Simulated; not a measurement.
# S4TiHg, r2SCAN +U with spin-orbit coupling: a self-consistent calculation at fixed positions

Program: an electronic-structure code (development build), plane waves with its own PAW datasets. The cell is a known structure type with other elements put in, then strained and with its atoms displaced. It was generated, and needn't be a real material.

## Input

Lengths are in Å, energies in eV and positions fractional. Keys for the starting density, mixing and convergence are left out.

```yaml
crystal:
  lattice:
    - [5.876036, 0.072482, 0.032919]
    - [0.043596, 3.512453, 0.012031]
    - [0.033458, 0.02033, 5.897344]
  atoms:
    - { symbol: S, position: [0.282219, 0.059865, 0.300824] }
    - { symbol: S, position: [0.767684, 0.952155, 0.712023] }
    - { symbol: Ti, position: [0.994997, 0.056939, 0.022497], spin: 1, spin_axis: [0.00567, 0.00345, 0.99998] }
    - { symbol: S, position: [0.224129, 0.503453, 0.822676] }
    - { symbol: S, position: [0.741487, 0.492515, 0.187591] }
    - { symbol: Hg, position: [0.005983, 0.617065, 0.522253] }
kpoints:
  mp_grid: { grid: [3, 5, 3], shift: [0.5, 0.5, 0.5] }
magnetization:
  noncollinear: true
  spin_orbit: true
scf:
  occupations: { method: fermi_dirac, width: 0.1448 }
hamiltonian:
  pseudopotentials: { kind: paw_fr }
  xc: r2scan
  hubbard:
    projectors: all-electron-ortho-atomic
    sites: [{ species: Ti, l: d, u_eff: 2.4 }]
basis:
  ecutwfc: 500
```

## Result

- Free energy: -19927.6995 eV per cell, -3321.2832 eV per atom (its zero depends on the PAW datasets)
- Energy extrapolated to zero smearing: -19927.6128 eV per cell
- Valence electrons: 56
- k-points at the start of the run: 45
- Spin: spinor wavefunctions, with every site's spin moment under 0.01 μB

Electrons near each atom are the smooth valence density's integral over a sphere (radii in Å: S 1.32, Ti 1.40, Hg 1.40). The spheres may overlap, only waves up to 11 Å⁻¹ are summed, and the values aren't ionic charges.

| Atom | Electrons |
|---|---|
| S 1 | 5.24 |
| S 2 | 5.63 |
| Ti 3 | 11.06 |
| S 4 | 5.49 |
| S 5 | 5.31 |
| Hg 6 | 19.05 |

Eigenvalues of the Hubbard occupation matrices (spin and orbital together):

- Ti 3 3d: 0.15 0.15 0.17 0.17 0.18 0.18 0.37 0.37 0.40 0.40

Long-wave Fourier components of the smooth valence density, as its integral over the cell times exp(-iG·r), in electrons:

| h k l | d, Å | Re | Im |
|---|---|---|---|
| 0 0 1 | 5.897 | -5.82 | 0.97 |
| 1 0 0 | 5.874 | 27.5 | -0.19 |
| 1 0 1 | 4.185 | -6.26 | 3.73 |
| 1 0 -1 | 4.139 | -5.69 | -1.88 |
| 0 1 0 | 3.512 | -3.12 | 6.19 |
| 1 1 0 | 3.047 | -4.20 | 6.72 |
| 0 1 1 | 3.026 | 8.88 | -12.7 |
| 0 1 -1 | 3.008 | 15.7 | -8.59 |
| 1 -1 0 | 2.982 | -1.82 | -5.40 |
| 0 0 2 | 2.949 | 10.9 | -4.80 |
| 2 0 0 | 2.937 | 9.58 | 0.02 |
| 1 1 1 | 2.720 | 5.45 | -11.6 |
| 1 1 -1 | 2.695 | 23.4 | -7.99 |
| 1 -1 -1 | 2.661 | 20.1 | 11.7 |

This state isn't known to be the ground state.
